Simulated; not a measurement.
# Sb4Cl4Hg6, r2SCAN: a self-consistent calculation at fixed positions

Program: an electronic-structure code (development build), plane waves with its own PAW datasets. The cell is a known structure type with other elements put in, at an estimated volume, with no exact symmetry. It was generated, and needn't be a real material.

## Input

Lengths are in Å, energies in eV and positions fractional. Keys for the starting density, mixing and convergence are left out.

```yaml
crystal:
  lattice:
    - [-4.61543519, 4.16107344, 4.6312623]
    - [4.64689694, -4.45412006, 4.95577067]
    - [4.71580118, 4.55448604, -4.92430994]
  atoms:
    - { symbol: Sb, position: [0.56196, 0.538636, 0.548156] }
    - { symbol: Sb, position: [0.508811, 0.990867, 0.97505] }
    - { symbol: Sb, position: [0.949661, 0.486274, 0.996177] }
    - { symbol: Sb, position: [0.997934, 0.972427, 0.504822] }
    - { symbol: Cl, position: [0.063226, 0.021993, 0.043719] }
    - { symbol: Cl, position: [0.500185, 0.982329, 0.433177] }
    - { symbol: Cl, position: [0.454317, 0.523931, 0.017704] }
    - { symbol: Cl, position: [0.991062, 0.476599, 0.486997] }
    - { symbol: Hg, position: [0.273533, 0.561771, 0.293868] }
    - { symbol: Hg, position: [0.760116, 0.976783, 0.19914] }
    - { symbol: Hg, position: [0.28775, 0.249619, 0.53848] }
    - { symbol: Hg, position: [0.157234, 0.719844, 0.920402] }
    - { symbol: Hg, position: [0.525334, 0.269323, 0.258909] }
    - { symbol: Hg, position: [0.933299, 0.179576, 0.723478] }
kpoints:
  mp_grid: { grid: [3, 3, 3], shift: [0.0, 0.5, 0.0] }
magnetization:
  spin_polarized: false
scf:
  occupations: { method: fermi_dirac, width: 0.0765 }
  lower_state_search: "off"
hamiltonian:
  pseudopotentials: { kind: paw }
  xc: r2scan
basis:
  ecutwfc: 500
```

## Result

- Free energy: -113293.7836 eV per cell, -8092.4131 eV per atom (its zero depends on the PAW datasets)
- Energy extrapolated to zero smearing: -113293.6936 eV per cell
- Valence electrons: 208
- k-points at the start of the run: 14
- Spin: not polarised

Electrons near each atom are the smooth valence density's integral over a sphere (radii in Å: Sb 1.40, Cl 1.28, Hg 1.40). The spheres may overlap, only waves up to 11 Å⁻¹ are summed, and the values aren't ionic charges.

| Atom | Electrons |
|---|---|
| Sb 1 | 13.32 |
| Sb 2 | 13.65 |
| Sb 3 | 13.28 |
| Sb 4 | 13.48 |
| Cl 5 | 6.19 |
| Cl 6 | 6.20 |
| Cl 7 | 6.15 |
| Cl 8 | 6.17 |
| Hg 9 | 18.82 |
| Hg 10 | 19.12 |
| Hg 11 | 18.66 |
| Hg 12 | 18.63 |
| Hg 13 | 18.78 |
| Hg 14 | 18.82 |

Long-wave Fourier components of the smooth valence density, as its integral over the cell times exp(-iG·r), in electrons:

| h k l | d, Å | Re | Im |
|---|---|---|---|
| 0 1 0 | 6.718 | 3.48 | -20.1 |
| 1 0 -1 | 6.667 | 4.72 | -26.8 |
| 0 1 -1 | 6.655 | 3.30 | 27.6 |
| 0 0 1 | 6.446 | -4.17 | -20.1 |
| 1 -1 0 | 6.303 | -0.46 | 20.3 |
| 1 0 0 | 6.242 | 2.86 | -15.8 |
| 1 1 -1 | 4.786 | -52.2 | 3.40 |
| 1 -1 -1 | 4.680 | -54.1 | -1.24 |
| 1 -1 1 | 4.351 | -47.8 | -0.24 |
| 1 1 -2 | 3.923 | -15.8 | -29.8 |
| 0 2 -1 | 3.910 | -4.47 | 28.2 |
| 1 0 -2 | 3.850 | -15.0 | -21.1 |
| 1 -2 0 | 3.807 | 16.1 | 34.0 |
| 0 1 1 | 3.783 | 6.02 | 27.2 |

This state isn't known to be the ground state.
